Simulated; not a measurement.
# BrBi2O4Yb, PBE: a self-consistent calculation at fixed positions

Program: an electronic-structure code (development build), plane waves with its own PAW datasets. The cell matches entry 1526529 of the Crystallography Open Database, at 1.018 times its volume per atom.

## Input

Lengths are in Å, energies in eV and positions fractional. Keys for the starting density, mixing and convergence are left out.

```yaml
crystal:
  lattice:
    - [3.87254606, 0.0, 0.0]
    - [0.0, 3.87254606, 0.0]
    - [0.0, 0.0, 9.18609096]
  atoms:
    - { symbol: Br, position: [0.0, 0.0, 0.5] }
    - { symbol: Bi, position: [0.5, 0.5, 0.7293] }
    - { symbol: Bi, position: [0.5, 0.5, 0.2707] }
    - { symbol: O, position: [0.5, 0.0, 0.851] }
    - { symbol: O, position: [0.0, 0.5, 0.851] }
    - { symbol: O, position: [0.5, 0.0, 0.149] }
    - { symbol: O, position: [0.0, 0.5, 0.149] }
    - { symbol: Yb, position: [0.0, 0.0, 0.0], spin: 6.0 }
kpoints:
  mp_grid: { grid: [5, 5, 2], shift: [0.5, 0.5, 0.5] }
magnetization:
  spin_polarized: true
scf:
  occupations: { method: cold, width: 0.0287 }
  lower_state_search: "off"
hamiltonian:
  pseudopotentials: { kind: paw }
  xc: pbe
basis:
  ecutwfc: 420
```

## Result

- Free energy: -43645.3280 eV per cell, -5455.6660 eV per atom (its zero depends on the PAW datasets)
- Valence electrons: 85
- Spin: collinear
- Total spin moment of the cell: about -1.0 μB

Electrons near each atom are the smooth valence density's integral over a sphere (radii in Å: Br 1.40, Bi 1.40, O 0.95, Yb 1.40). The spheres may overlap, only waves up to 11 Å⁻¹ are summed, and the values aren't ionic charges. The spin moments are the program's own, from other spheres that don't overlap.

| Atom | Electrons | Spin moment, μB |
|---|---|---|
| Br 1 | 6.07 | -0.01 |
| Bi 2 | 12.74 | 0.00 |
| Bi 3 | 12.74 | 0.00 |
| O 4 | 5.69 | -0.05 |
| O 5 | 5.69 | -0.05 |
| O 6 | 5.69 | -0.05 |
| O 7 | 5.69 | -0.05 |
| Yb 8 | 22.00 | -0.81 |

Long-wave Fourier components of the smooth valence density, as its integral over the cell times exp(-iG·r), in electrons:

| h k l | d, Å | Re | Im |
|---|---|---|---|
| 0 0 1 | 9.186 | 26.6 | 0.00 |
| 0 0 2 | 4.593 | -2.80 | 0.00 |
| 0 1 0 | 3.873 | 3.27 | 0.00 |
| 1 0 0 | 3.873 | 3.27 | 0.00 |
| 0 1 1 | 3.568 | 16.6 | 0.00 |
| 0 1 -1 | 3.568 | 16.6 | 0.00 |
| 1 0 1 | 3.568 | 16.6 | 0.00 |
| 1 0 -1 | 3.568 | 16.6 | 0.00 |
| 0 0 3 | 3.062 | 2.37 | 0.00 |
| 0 1 2 | 2.961 | 33.9 | 0.00 |
| 0 1 -2 | 2.961 | 33.9 | 0.00 |
| 1 0 2 | 2.961 | 33.9 | 0.00 |
| 1 0 -2 | 2.961 | 33.9 | 0.00 |
| 1 1 0 | 2.738 | 15.0 | 0.00 |

This state isn't known to be the ground state.
